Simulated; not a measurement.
# Ta2Au2Na2, PBE: a self-consistent calculation at fixed positions

Program: an electronic-structure code (development build), plane waves with its own PAW datasets. The cell is a known structure type with other elements put in, at an estimated volume. It was generated, and needn't be a real material.

## Input

Lengths are in Å, energies in eV and positions fractional. Keys for the starting density, mixing and convergence are left out.

```yaml
crystal:
  lattice:
    - [4.213408, 0.0, 0.0]
    - [-2.106704, 3.64892, 0.0]
    - [0.0, 0.0, 7.826218]
  atoms:
    - { symbol: Ta, position: [0.3333, 0.6667, 0.75] }
    - { symbol: Ta, position: [0.6666, 0.3333, 0.25] }
    - { symbol: Au, position: [0.3333, 0.6667, 0.25] }
    - { symbol: Au, position: [0.6666, 0.3333, 0.75] }
    - { symbol: Na, position: [0.0, 0.0, 0.0] }
    - { symbol: Na, position: [0.0, 0.0, 0.5] }
kpoints:
  mp_grid: { grid: [5, 5, 3], shift: [0.0, 0.0, 0.5] }
magnetization:
  spin_polarized: false
scf:
  occupations: { method: fermi_dirac }
  lower_state_search: "off"
hamiltonian:
  pseudopotentials: { kind: paw }
  xc: pbe
basis:
  ecutwfc: 420
```

## Result

- Free energy: -49129.8277 eV per cell, -8188.3046 eV per atom (its zero depends on the PAW datasets)
- Energy extrapolated to zero smearing: -49129.7432 eV per cell
- Valence electrons: 82
- k-points at the start of the run: 18
- Spin: not polarised

Electrons near each atom are the smooth valence density's integral over a sphere (radii in Å: Ta 1.40, Au 1.40, Na 1.40). The spheres may overlap, only waves up to 11 Å⁻¹ are summed, and the values aren't ionic charges.

| Atom | Electrons |
|---|---|
| Ta 1 | 11.38 |
| Ta 2 | 11.38 |
| Au 3 | 18.33 |
| Au 4 | 18.33 |
| Na 5 | 8.51 |
| Na 6 | 8.51 |

Long-wave Fourier components of the smooth valence density, as its integral over the cell times exp(-iG·r), in electrons:

| h k l | d, Å | Re | Im |
|---|---|---|---|
| 0 0 2 | 3.913 | -30.5 | 0.00 |
| 0 1 0 | 3.649 | -7.01 | 0.00 |
| 1 0 0 | 3.649 | -7.02 | -0.01 |
| 1 -1 0 | 3.649 | -7.02 | -0.01 |
| 0 1 1 | 3.307 | 9.43 | 0.00 |
| 0 1 -1 | 3.307 | -9.43 | 0.00 |
| 1 0 1 | 3.307 | -9.43 | 0.00 |
| 1 0 -1 | 3.307 | 9.43 | 0.00 |
| 1 -1 1 | 3.307 | 9.43 | 0.00 |
| 1 -1 -1 | 3.307 | -9.43 | 0.00 |
| 0 1 2 | 2.669 | 28.6 | 0.00 |
| 0 1 -2 | 2.669 | 28.6 | 0.00 |
| 1 0 2 | 2.669 | 28.6 | 0.01 |
| 1 0 -2 | 2.669 | 28.6 | 0.01 |

This state isn't known to be the ground state.
